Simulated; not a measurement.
# PrC2, LDA: a self-consistent calculation at fixed positions

Program: an electronic-structure code (development build), plane waves with its own PAW datasets. The cell is a known structure type with other elements put in, then strained and with its atoms displaced. It was generated, and needn't be a real material.

## Input

Lengths are in Å, energies in eV and positions fractional. Keys for the starting density, mixing and convergence are left out.

```yaml
crystal:
  lattice:
    - [0.030882, 3.954757, 0.045219]
    - [3.718383, 0.030882, 0.078294]
    - [1.808558, 1.954658, -3.264218]
  atoms:
    - { symbol: Pr, position: [0.041901, 0.027489, 0.965149] }
    - { symbol: C, position: [0.403673, 0.370808, 0.226267] }
    - { symbol: C, position: [0.599904, 0.618022, 0.811946] }
kpoints:
  mp_grid: { grid: [5, 5, 5], shift: [0.5, 0.5, 0.0] }
magnetization:
  spin_polarized: false
scf:
  occupations: { method: fermi_dirac }
  lower_state_search: "off"
hamiltonian:
  pseudopotentials: { kind: paw }
  xc: lda
basis:
  ecutwfc: 420
```

## Result

- Free energy: -7237.4744 eV per cell, -2412.4915 eV per atom (its zero depends on the PAW datasets)
- Energy extrapolated to zero smearing: -7237.2927 eV per cell
- Valence electrons: 21
- k-points at the start of the run: 63
- Spin: not polarised

Electrons near each atom are the smooth valence density's integral over a sphere (radii in Å: Pr 1.40, C 1.06). The spheres may overlap, only waves up to 11 Å⁻¹ are summed, and the values aren't ionic charges.

| Atom | Electrons |
|---|---|
| Pr 1 | 10.38 |
| C 2 | 3.96 |
| C 3 | 3.94 |

Long-wave Fourier components of the smooth valence density, as its integral over the cell times exp(-iG·r), in electrons:

| h k l | d, Å | Re | Im |
|---|---|---|---|
| 1 0 0 | 3.432 | 2.06 | -1.69 |
| 1 0 1 | 3.365 | 2.47 | 0.24 |
| 0 0 1 | 3.323 | 7.35 | 1.25 |
| 0 1 0 | 3.301 | 2.63 | -1.22 |
| 0 1 1 | 3.189 | 1.76 | 0.66 |
| 1 1 1 | 2.729 | 8.92 | -1.44 |
| 1 -1 0 | 2.687 | 8.76 | -0.61 |
| 1 1 0 | 2.157 | 3.16 | -1.25 |
| 1 -1 1 | 2.104 | 3.02 | 0.31 |
| 1 -1 -1 | 2.075 | 3.62 | -0.73 |
| 1 1 2 | 2.063 | 3.52 | -0.19 |
| 2 0 1 | 1.977 | 4.48 | -1.02 |
| 1 0 -1 | 1.952 | 2.68 | -0.94 |
| 0 1 -1 | 1.938 | 2.99 | -0.66 |

This state isn't known to be the ground state.
